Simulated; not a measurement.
# RbScSe2, a composed functional: a self-consistent calculation at fixed positions

Program: an electronic-structure code (development build), plane waves with its own PAW datasets. The cell is a known structure type with other elements put in, then strained and with its atoms displaced. It was generated, and needn't be a real material.

## Input

Lengths are in Å, energies in eV and positions fractional. Keys for the starting density, mixing and convergence are left out.

```yaml
crystal:
  lattice:
    - [1.932442, 3.318125, 0.040261]
    - [-1.934941, 3.319568, 0.021606]
    - [0.037617, -2.142128, 7.490787]
  atoms:
    - { symbol: Rb, position: [0.019719, 0.990572, 0.997486] }
    - { symbol: Sc, position: [0.474772, 0.504532, 0.500561] }
    - { symbol: Se, position: [0.238616, 0.233028, 0.686735] }
    - { symbol: Se, position: [0.766402, 0.760298, 0.314881] }
kpoints:
  mp_grid: { grid: [3, 3, 2], shift: [0, 0, 0] }
magnetization:
  spin_polarized: false
scf:
  occupations: { method: cold, width: 0.0198 }
hamiltonian:
  pseudopotentials: { kind: paw }
  xc:
    exchange: pbe
    correlation: pbe
    exx: [{ coeff: 0.259, omega: 0.858 }, { coeff: 0.131 }]
basis:
  ecutwfc: 420
```

## Result

The hybrid ran on the mesh above. Its free energy and density were then corrected to a 5×5×3 mesh, by adding the change that a PBE run showed between the two meshes.

- Free energy: -16352.9843 eV per cell, -4088.2461 eV per atom (its zero depends on the PAW datasets)
- Valence electrons: 52
- k-points at the start of the run: 10
- Spin: not polarised

Electrons near each atom are the smooth valence density's integral over a sphere (radii in Å: Rb 1.40, Sc 1.40, Se 1.40). The spheres may overlap, only waves up to 11 Å⁻¹ are summed, and the values aren't ionic charges.

| Atom | Electrons |
|---|---|
| Rb 1 | 7.52 |
| Sc 2 | 9.67 |
| Se 3 | 15.28 |
| Se 4 | 15.26 |

Long-wave Fourier components of the smooth valence density, as its integral over the cell times exp(-iG·r), in electrons:

| h k l | d, Å | Re | Im |
|---|---|---|---|
| 0 0 1 | 7.510 | -13.9 | 0.21 |
| 0 0 2 | 3.755 | -4.69 | 0.29 |
| 1 0 0 | 3.312 | 0.04 | -1.69 |
| 0 1 0 | 3.307 | -0.06 | 0.51 |
| 1 1 -1 | 3.274 | 3.29 | -1.22 |
| 0 1 -1 | 3.204 | -10.6 | -0.54 |
| 1 1 0 | 3.199 | -11.5 | 0.46 |
| 1 0 -1 | 3.187 | -10.7 | 0.68 |
| 1 0 1 | 2.896 | 28.9 | 0.11 |
| 0 1 1 | 2.876 | 28.8 | 0.40 |
| 1 1 -2 | 2.836 | 26.8 | 0.70 |
| 1 1 1 | 2.696 | 8.97 | -0.91 |
| 0 1 -2 | 2.683 | 11.2 | 0.64 |
| 1 0 -2 | 2.661 | 11.1 | -1.56 |

This state isn't known to be the ground state.
